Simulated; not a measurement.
# Ge2Fe4O8, r2SCAN: a self-consistent calculation at fixed positions

Program: an electronic-structure code (development build), plane waves with its own PAW datasets. The cell is a slab in vacuum. It was generated, and needn't be a real material.

## Input

Lengths are in Å, energies in eV and positions fractional. Keys for the starting density, mixing and convergence are left out.

```yaml
crystal:
  lattice:
    - [6.19893, 0.0, 0.0]
    - [-3.026553, -5.161267, 0.0]
    - [0.0, 0.0, 20.64839943]
  atoms:
    - { symbol: Ge, position: [0.101872, 0.361781, 0.56880458] }
    - { symbol: Ge, position: [0.467603, 0.031746, 0.49918335] }
    - { symbol: Fe, position: [0.476687, 0.558212, 0.41165418] }
    - { symbol: Fe, position: [0.935437, 0.995961, 0.42160457] }
    - { symbol: Fe, position: [0.757096, 0.702208, 0.5322266] }
    - { symbol: Fe, position: [0.978558, 0.535114, 0.41642502] }
    - { symbol: O, position: [0.435965, 0.493872, 0.58613556] }
    - { symbol: O, position: [0.645956, 0.388092, 0.47542672] }
    - { symbol: O, position: [0.14747, 0.403182, 0.47022412] }
    - { symbol: O, position: [0.614194, 0.910712, 0.47322721] }
    - { symbol: O, position: [0.92148, 0.047028, 0.57463637] }
    - { symbol: O, position: [0.127653, 0.904068, 0.47602519] }
    - { symbol: O, position: [0.939174, 0.547724, 0.58044359] }
    - { symbol: O, position: [0.503527, 0.093724, 0.58834582] }
kpoints:
  mp_grid: { grid: [4, 4, 1], shift: [0.5, 0.0, 0.0] }
magnetization:
  spin_polarized: false
scf:
  occupations: { method: fermi_dirac, width: 0.0315 }
  lower_state_search: "off"
hamiltonian:
  pseudopotentials: { kind: paw }
  xc: r2scan
efield:
  axis: 3
  dipole_correction: true
  amplitude: -0.242
basis:
  ecutwfc: 500
```

## Result

- Free energy: -31074.8402 eV per cell, -2219.6314 eV per atom (its zero depends on the PAW datasets)
- Energy extrapolated to zero smearing: -31074.8056 eV per cell
- Valence electrons: 140
- k-points at the start of the run: 8
- Spin: not polarised

Electrons near each atom are the smooth valence density's integral over a sphere (radii in Å: Ge 1.40, Fe 1.40, O 0.95). The spheres may overlap, only waves up to 11 Å⁻¹ are summed, and the values aren't ionic charges.

| Atom | Electrons |
|---|---|
| Ge 1 | 14.29 |
| Ge 2 | 14.96 |
| Fe 3 | 15.10 |
| Fe 4 | 15.43 |
| Fe 5 | 15.57 |
| Fe 6 | 15.26 |
| O 7 | 5.53 |
| O 8 | 5.64 |
| O 9 | 5.63 |
| O 10 | 5.98 |
| O 11 | 5.79 |
| O 12 | 5.66 |
| O 13 | 5.54 |
| O 14 | 5.40 |

Long-wave Fourier components of the smooth valence density, as its integral over the cell times exp(-iG·r), in electrons:

| h k l | d, Å | Re | Im |
|---|---|---|---|
| 0 0 1 | 20.648 | -127 | -6.77 |
| 0 0 2 | 10.324 | 93.3 | 11.1 |
| 0 0 3 | 6.883 | -48.4 | -11.8 |
| 1 0 0 | 5.347 | 10.6 | 12.3 |
| 1 -1 0 | 5.281 | 12.7 | 8.74 |
| 1 0 1 | 5.177 | -7.25 | -14.3 |
| 1 0 -1 | 5.177 | -10.1 | -9.12 |
| 0 0 4 | 5.162 | 5.36 | 8.97 |
| 0 1 0 | 5.161 | -13.3 | 6.55 |
| 1 -1 1 | 5.116 | -10.5 | -10.5 |
| 1 -1 -1 | 5.116 | -11.2 | -3.35 |
| 0 1 1 | 5.007 | 17.0 | -3.70 |
| 0 1 -1 | 5.007 | 3.27 | -8.86 |
| 1 0 2 | 4.748 | 1.40 | 14.0 |

This state isn't known to be the ground state.
